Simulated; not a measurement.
# Tb2B2Pd6, r2SCAN: a self-consistent calculation at fixed positions

Program: an electronic-structure code (development build), plane waves with its own PAW datasets. The cell is strained, with displaced atoms. It was generated, and needn't be a real material.

## Input

Lengths are in Å, energies in eV and positions fractional. Keys for the starting density, mixing and convergence are left out.

```yaml
crystal:
  lattice:
    - [4.08128, -0.001579, -4.080358]
    - [-0.002426, 4.08183, -0.000847]
    - [4.08257, -0.003273, 4.081648]
  atoms:
    - { symbol: Tb, position: [0.998693, 0.980663, 0.974813] }
    - { symbol: Tb, position: [0.514596, 0.985618, 0.491741] }
    - { symbol: B, position: [0.012498, 0.520583, 0.47836] }
    - { symbol: B, position: [0.505627, 0.509884, 0.013368] }
    - { symbol: Pd, position: [0.238693, 0.481451, 0.747072] }
    - { symbol: Pd, position: [0.756616, 0.492217, 0.228706] }
    - { symbol: Pd, position: [0.008476, 0.006842, 0.510947] }
    - { symbol: Pd, position: [0.493284, 0.979856, 0.979392] }
    - { symbol: Pd, position: [0.256528, 0.496367, 0.238583] }
    - { symbol: Pd, position: [0.740889, 0.524474, 0.766741] }
kpoints:
  mp_grid: { grid: [3, 5, 3], shift: [0.5, 0.5, 0.5] }
magnetization:
  spin_polarized: false
scf:
  occupations: { method: fermi_dirac }
  lower_state_search: standard
hamiltonian:
  pseudopotentials: { kind: paw }
  xc: r2scan
basis:
  ecutwfc: 500
```

## Result

- Free energy: -62133.3627 eV per cell, -6213.3363 eV per atom (its zero depends on the PAW datasets)
- Energy extrapolated to zero smearing: -62133.1953 eV per cell
- Valence electrons: 152
- k-points at the start of the run: 23
- Spin: not polarised

Electrons near each atom are the smooth valence density's integral over a sphere (radii in Å: Tb 1.40, B 1.15, Pd 1.40). The spheres may overlap, only waves up to 11 Å⁻¹ are summed, and the values aren't ionic charges.

| Atom | Electrons |
|---|---|
| Tb 1 | 17.09 |
| Tb 2 | 16.99 |
| B 3 | 3.52 |
| B 4 | 3.91 |
| Pd 5 | 17.79 |
| Pd 6 | 17.90 |
| Pd 7 | 17.83 |
| Pd 8 | 17.88 |
| Pd 9 | 17.91 |
| Pd 10 | 17.84 |

Long-wave Fourier components of the smooth valence density, as its integral over the cell times exp(-iG·r), in electrons:

| h k l | d, Å | Re | Im |
|---|---|---|---|
| 0 0 1 | 5.773 | 4.38 | 4.43 |
| 1 0 0 | 5.771 | 0.30 | 0.01 |
| 1 0 1 | 4.082 | -3.88 | 4.03 |
| 0 1 0 | 4.082 | -3.89 | 4.09 |
| 1 0 -1 | 4.081 | -4.15 | -0.39 |
| 0 1 -1 | 3.335 | -2.36 | -1.81 |
| 1 -1 0 | 3.333 | 3.09 | 2.04 |
| 1 1 0 | 3.332 | -3.19 | -1.68 |
| 0 1 1 | 3.331 | -5.71 | 6.84 |
| 1 -1 1 | 2.888 | 2.31 | 0.71 |
| 1 1 -1 | 2.887 | 2.16 | -0.15 |
| 0 0 2 | 2.886 | 2.06 | 3.49 |
| 2 0 0 | 2.886 | 2.42 | -3.48 |
| 1 -1 -1 | 2.885 | 2.36 | -9.09 |

This state isn't known to be the ground state.
